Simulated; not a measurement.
# Eu2Pb2P2, r2SCAN: a self-consistent calculation at fixed positions

Program: an electronic-structure code (development build), plane waves with its own PAW datasets. The cell is a known structure type with other elements put in, at an estimated volume. It was generated, and needn't be a real material.

## Input

Lengths are in Å, energies in eV and positions fractional. Keys for the starting density, mixing and convergence are left out.

```yaml
crystal:
  lattice:
    - [4.370793, 0.0, 0.0]
    - [0.0, 4.370793, 0.0]
    - [0.0, 0.0, 8.933686]
  atoms:
    - { symbol: Eu, position: [0.25, 0.25, 0.6713] }
    - { symbol: Eu, position: [0.75, 0.75, 0.3287] }
    - { symbol: Pb, position: [0.25, 0.25, 0.052] }
    - { symbol: Pb, position: [0.75, 0.75, 0.948] }
    - { symbol: P, position: [0.25, 0.25, 0.3365] }
    - { symbol: P, position: [0.75, 0.75, 0.6635] }
kpoints:
  mp_grid: { grid: [4, 4, 2], shift: [0.5, 0.5, 0.0] }
magnetization:
  spin_polarized: false
scf:
  occupations: { method: fermi_dirac }
  lower_state_search: "off"
hamiltonian:
  pseudopotentials: { kind: paw }
  xc: r2scan
basis:
  ecutwfc: 500
```

## Result

- Free energy: -42910.3626 eV per cell, -7151.7271 eV per atom (its zero depends on the PAW datasets)
- Energy extrapolated to zero smearing: -42910.0570 eV per cell
- Valence electrons: 72
- k-points at the start of the run: 6
- Spin: not polarised

Electrons near each atom are the smooth valence density's integral over a sphere (radii in Å: Eu 1.40, Pb 1.40, P 1.39). The spheres may overlap, only waves up to 11 Å⁻¹ are summed, and the values aren't ionic charges.

| Atom | Electrons |
|---|---|
| Eu 1 | 14.66 |
| Eu 2 | 14.66 |
| Pb 3 | 12.11 |
| Pb 4 | 12.11 |
| P 5 | 4.52 |
| P 6 | 4.52 |

Long-wave Fourier components of the smooth valence density, as its integral over the cell times exp(-iG·r), in electrons:

| h k l | d, Å | Re | Im |
|---|---|---|---|
| 0 0 1 | 8.934 | 4.82 | 0.00 |
| 0 0 2 | 4.467 | -0.55 | 0.00 |
| 0 1 1 | 3.926 | 9.67 | 0.00 |
| 0 1 -1 | 3.926 | -9.67 | 0.00 |
| 1 0 1 | 3.926 | 9.67 | 0.00 |
| 1 0 -1 | 3.926 | -9.67 | 0.00 |
| 0 1 2 | 3.124 | -22.5 | 0.00 |
| 0 1 -2 | 3.124 | 22.5 | 0.00 |
| 1 0 2 | 3.124 | -22.5 | 0.00 |
| 1 0 -2 | 3.124 | 22.5 | 0.00 |
| 1 1 0 | 3.091 | -39.0 | 0.00 |
| 1 -1 0 | 3.091 | 39.0 | 0.00 |
| 0 0 3 | 2.978 | 31.4 | 0.00 |
| 1 1 1 | 2.921 | -3.16 | 0.00 |

A later search on this cell and these settings reached a state 103 meV per atom lower, so the state above isn't the ground state.
